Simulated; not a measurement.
# F6FeNb, a composed functional +U: a self-consistent calculation at fixed positions

Program: an electronic-structure code (development build), plane waves with its own PAW datasets. The cell is strained, with displaced atoms. It was generated, and needn't be a real material.

## Input

Lengths are in Å, energies in eV and positions fractional. Keys for the starting density, mixing and convergence are left out.

```yaml
crystal:
  lattice:
    - [2.689935, 4.760837, 0.098836]
    - [-2.704363, 4.769167, 0.064173]
    - [0.035109, -3.094401, 4.773894]
  atoms:
    - { symbol: F, position: [0.3666, 0.167598, 0.2461] }
    - { symbol: F, position: [0.748317, 0.352034, 0.260141] }
    - { symbol: F, position: [0.14833, 0.743906, 0.270618] }
    - { symbol: F, position: [0.630553, 0.83237, 0.726561] }
    - { symbol: F, position: [0.269816, 0.655293, 0.749319] }
    - { symbol: F, position: [0.850331, 0.258824, 0.740874] }
    - { symbol: Fe, position: [0.99011, 0.008693, 0.999387] }
    - { symbol: Nb, position: [0.491984, 0.487116, 0.485926] }
kpoints:
  mp_grid: { grid: [4, 4, 4], shift: [0.5, 0.0, 0.5] }
magnetization:
  spin_polarized: false
scf:
  occupations: { method: fermi_dirac, width: 0.0374 }
  lower_state_search: "off"
hamiltonian:
  pseudopotentials: { kind: paw }
  xc:
    exchange: { pbe: { weight: 1.0, kappa: 0.729, mu: 0.2053 } }
    correlation: pbesol
  hubbard:
    projectors: all-electron-ortho-atomic
    sites:
      - { species: Fe, l: d, u_eff: 6.97 }
      - { species: Nb, l: d, u_eff: 2.55 }
basis:
  ecutwfc: 420
```

## Result

- Free energy: -13875.4614 eV per cell, -1734.4327 eV per atom (its zero depends on the PAW datasets)
- Energy extrapolated to zero smearing: -13875.4416 eV per cell
- Valence electrons: 71
- k-points at the start of the run: 32
- Spin: not polarised

Electrons near each atom are the smooth valence density's integral over a sphere (radii in Å: F 0.96, Fe 1.40, Nb 1.40). The spheres may overlap, only waves up to 11 Å⁻¹ are summed, and the values aren't ionic charges.

| Atom | Electrons |
|---|---|
| F 1 | 6.75 |
| F 2 | 6.75 |
| F 3 | 6.73 |
| F 4 | 6.71 |
| F 5 | 6.74 |
| F 6 | 6.72 |
| Fe 7 | 15.07 |
| Nb 8 | 11.90 |

Eigenvalues of the Hubbard occupation matrices (for one spin):

- Fe 7 3d: 0.06 0.13 1.00 1.00 1.00
- Nb 8 4d: 0.18 0.19 0.26 0.26 0.54

Long-wave Fourier components of the smooth valence density, as its integral over the cell times exp(-iG·r), in electrons:

| h k l | d, Å | Re | Im |
|---|---|---|---|
| 0 0 1 | 4.826 | 1.73 | -0.71 |
| 1 0 0 | 4.496 | 2.32 | 0.42 |
| 1 1 -1 | 4.479 | -0.41 | -0.73 |
| 0 1 0 | 4.478 | 2.55 | -1.24 |
| 1 1 0 | 4.043 | 29.2 | 0.19 |
| 0 1 -1 | 3.932 | 29.1 | -1.98 |
| 1 0 -1 | 3.885 | 27.2 | 0.42 |
| 1 0 1 | 2.904 | 11.5 | 0.29 |
| 0 1 1 | 2.876 | 9.95 | -0.31 |
| 1 1 -2 | 2.835 | 11.3 | -2.26 |
| 1 2 -1 | 2.740 | 4.24 | 0.47 |
| 2 1 -1 | 2.732 | 2.59 | 2.78 |
| 1 -1 0 | 2.697 | 3.07 | 1.27 |
| 1 1 1 | 2.513 | 7.62 | -0.49 |

This state isn't known to be the ground state.
